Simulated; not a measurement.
# NaHgF3, PBE: a self-consistent calculation at fixed positions

Program: an electronic-structure code (development build), plane waves with its own PAW datasets. The cell is a known structure type with other elements put in, then strained and with its atoms displaced. It was generated, and needn't be a real material.

## Input

Lengths are in Å, energies in eV and positions fractional. Keys for the starting density, mixing and convergence are left out.

```yaml
crystal:
  lattice:
    - [4.151757, 0.030358, 0.01995]
    - [0.030358, 3.976287, -0.047351]
    - [0.01995, -0.047351, 4.093034]
  atoms:
    - { symbol: Na, position: [0.034229, 0.946938, 0.017553] }
    - { symbol: Hg, position: [0.501868, 0.479534, 0.445757] }
    - { symbol: F, position: [0.013322, 0.519316, 0.499152] }
    - { symbol: F, position: [0.541209, 0.048202, 0.436344] }
    - { symbol: F, position: [0.518067, 0.512172, 0.967597] }
kpoints:
  mp_grid: { grid: [4, 5, 5], shift: [0.5, 0.0, 0.5] }
magnetization:
  spin_polarized: false
scf:
  occupations: { method: fermi_dirac }
  lower_state_search: "off"
hamiltonian:
  pseudopotentials: { kind: paw }
  xc: pbe
basis:
  ecutwfc: 420
```

## Result

- Free energy: -17721.1683 eV per cell, -3544.2337 eV per atom (its zero depends on the PAW datasets)
- Energy extrapolated to zero smearing: -17721.1600 eV per cell
- Valence electrons: 50
- k-points at the start of the run: 50
- Spin: not polarised

Electrons near each atom are the smooth valence density's integral over a sphere (radii in Å: Na 1.40, Hg 1.40, F 0.96). The spheres may overlap, only waves up to 11 Å⁻¹ are summed, and the values aren't ionic charges.

| Atom | Electrons |
|---|---|
| Na 1 | 8.13 |
| Hg 2 | 19.72 |
| F 3 | 6.77 |
| F 4 | 6.97 |
| F 5 | 6.79 |

Long-wave Fourier components of the smooth valence density, as its integral over the cell times exp(-iG·r), in electrons:

| h k l | d, Å | Re | Im |
|---|---|---|---|
| 1 0 0 | 4.151 | -14.1 | 0.40 |
| 0 0 1 | 4.092 | -12.9 | -7.08 |
| 0 1 0 | 3.975 | -14.5 | -0.06 |
| 1 0 1 | 2.929 | 12.3 | 2.55 |
| 1 0 -1 | 2.900 | 11.7 | -6.01 |
| 1 1 0 | 2.893 | 14.0 | 5.13 |
| 0 1 -1 | 2.885 | 13.8 | 4.53 |
| 1 -1 0 | 2.850 | 12.1 | -5.66 |
| 0 1 1 | 2.818 | 11.7 | 4.96 |
| 1 1 -1 | 2.374 | 7.74 | -3.06 |
| 1 -1 1 | 2.365 | 8.52 | -2.66 |
| 1 1 1 | 2.351 | 10.9 | -5.88 |
| 1 -1 -1 | 2.313 | 10.1 | -0.61 |
| 2 0 0 | 2.076 | 25.1 | -6.13 |

This state isn't known to be the ground state.
